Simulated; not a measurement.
# I4Tl2Ag2, r2SCAN: a self-consistent calculation at fixed positions

Program: an electronic-structure code (development build), plane waves with its own PAW datasets. The cell is strained, with displaced atoms. It was generated, and needn't be a real material.

## Input

Lengths are in Å, energies in eV and positions fractional. Keys for the starting density, mixing and convergence are left out.

```yaml
crystal:
  lattice:
    - [-4.249, 4.251474, 3.910231]
    - [4.271872, -4.25618, 3.940258]
    - [4.273005, 4.280185, -3.915354]
  atoms:
    - { symbol: I, position: [0.703236, 0.192312, 0.876432] }
    - { symbol: I, position: [0.199277, 0.316743, 0.492656] }
    - { symbol: I, position: [0.334972, 0.821551, 0.141397] }
    - { symbol: I, position: [0.840502, 0.645515, 0.503077] }
    - { symbol: Tl, position: [0.258212, 0.276502, 0.02169] }
    - { symbol: Tl, position: [0.786192, 0.760274, 0.008692] }
    - { symbol: Ag, position: [0.264955, 0.73947, 0.497587] }
    - { symbol: Ag, position: [0.743711, 0.228305, 0.505997] }
kpoints:
  mp_grid: { grid: [3, 3, 3], shift: [0.0, 0.0, 0.5] }
magnetization:
  spin_polarized: false
scf:
  occupations: { method: fermi_dirac, width: 0.1047 }
  lower_state_search: "off"
hamiltonian:
  pseudopotentials: { kind: paw }
  xc: r2scan
basis:
  ecutwfc: 500
```

## Result

- Free energy: -68241.3046 eV per cell, -8530.1631 eV per atom (its zero depends on the PAW datasets)
- Energy extrapolated to zero smearing: -68241.3046 eV per cell
- Valence electrons: 132
- k-points at the start of the run: 14
- Spin: not polarised

Electrons near each atom are the smooth valence density's integral over a sphere (radii in Å: I 1.40, Tl 1.40, Ag 1.40). The spheres may overlap, only waves up to 11 Å⁻¹ are summed, and the values aren't ionic charges.

| Atom | Electrons |
|---|---|
| I 1 | 15.09 |
| I 2 | 15.09 |
| I 3 | 15.09 |
| I 4 | 15.10 |
| Tl 5 | 11.12 |
| Tl 6 | 11.10 |
| Ag 7 | 17.91 |
| Ag 8 | 17.95 |

Long-wave Fourier components of the smooth valence density, as its integral over the cell times exp(-iG·r), in electrons:

| h k l | d, Å | Re | Im |
|---|---|---|---|
| 0 0 1 | 6.054 | -22.2 | -3.16 |
| 1 -1 0 | 6.020 | -25.8 | 2.13 |
| 0 1 0 | 5.798 | -3.23 | -2.05 |
| 0 1 -1 | 5.780 | 1.34 | 1.26 |
| 1 0 0 | 5.773 | 0.38 | -0.34 |
| 1 0 -1 | 5.764 | 6.12 | 0.69 |
| 1 -1 -1 | 4.272 | 16.3 | 1.89 |
| 1 -1 1 | 4.266 | 18.1 | -1.05 |
| 1 1 -1 | 3.925 | 2.64 | -2.89 |
| 0 1 1 | 3.448 | 30.4 | -0.40 |
| 1 0 1 | 3.441 | -29.5 | 4.67 |
| 0 1 -2 | 3.437 | -31.2 | -2.31 |
| 1 -2 0 | 3.437 | -32.8 | 8.01 |
| 1 0 -2 | 3.435 | 28.9 | -1.28 |

This state isn't known to be the ground state.
